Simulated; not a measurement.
# RhLiO2, a composed functional: a self-consistent calculation at fixed positions

Program: an electronic-structure code (development build), plane waves with its own PAW datasets. The cell matches entry 1008161 of the Crystallography Open Database, at 0.979 times its volume per atom.

## Input

Lengths are in Å, energies in eV and positions fractional. Keys for the starting density, mixing and convergence are left out.

```yaml
crystal:
  lattice:
    - [2.998596, 0.0, 0.0]
    - [-1.499298, 2.596864, 0.0]
    - [-1.499298, 0.865621, 4.732887]
  atoms:
    - { symbol: Rh, position: [0.0, 0.0, 0.0], spin: 1.0 }
    - { symbol: Li, position: [0.5, 0.5, 0.5] }
    - { symbol: O, position: [0.25, 0.75, 0.75] }
    - { symbol: O, position: [0.75, 0.25, 0.25] }
kpoints:
  mp_grid: { grid: [4, 4, 2], shift: [0, 0, 0] }
magnetization:
  spin_polarized: true
scf:
  occupations: { method: fermi_dirac }
hamiltonian:
  pseudopotentials: { kind: paw }
  xc: { exchange: pbe, correlation: pbe, exx: { coeff: 0.273 } }
basis:
  ecutwfc: 420
```

## Result

The hybrid ran on the mesh above. Its free energy and density were then corrected to a 7×7×4 mesh, by adding the change that a PBE run showed between the two meshes.

- Free energy: -7744.0774 eV per cell, -1936.0193 eV per atom (its zero depends on the PAW datasets)
- Valence electrons: 32
- k-points at the start of the run: 14
- Spin: collinear, with every site's spin moment under 0.01 μB

Electrons near each atom are the smooth valence density's integral over a sphere (radii in Å: Rh 1.40, Li 1.40, O 0.95). The spheres may overlap, only waves up to 11 Å⁻¹ are summed, and the values aren't ionic charges.

| Atom | Electrons |
|---|---|
| Rh 1 | 16.46 |
| Li 2 | 3.40 |
| O 3 | 5.71 |
| O 4 | 5.71 |

Long-wave Fourier components of the smooth valence density, as its integral over the cell times exp(-iG·r), in electrons:

| h k l | d, Å | Re | Im |
|---|---|---|---|
| 0 0 1 | 4.733 | 11.4 | 0.00 |
| 1 0 0 | 2.554 | 7.44 | 0.00 |
| 1 -1 -1 | 2.554 | 7.44 | 0.00 |
| 0 1 0 | 2.554 | 7.44 | 0.00 |
| 1 0 -1 | 2.439 | 2.76 | 0.00 |
| 1 -1 0 | 2.439 | 2.76 | 0.00 |
| 0 1 1 | 2.439 | 2.76 | 0.00 |
| 0 0 2 | 2.366 | 2.73 | 0.00 |
| 1 0 1 | 2.096 | 15.1 | 0.00 |
| 1 -1 -2 | 2.096 | 15.1 | 0.00 |
| 0 1 -1 | 2.096 | 15.1 | 0.00 |
| 1 0 -2 | 1.916 | 4.87 | 0.00 |
| 1 -1 1 | 1.916 | 4.87 | 0.00 |
| 0 1 2 | 1.916 | 4.87 | 0.00 |

This state isn't known to be the ground state.
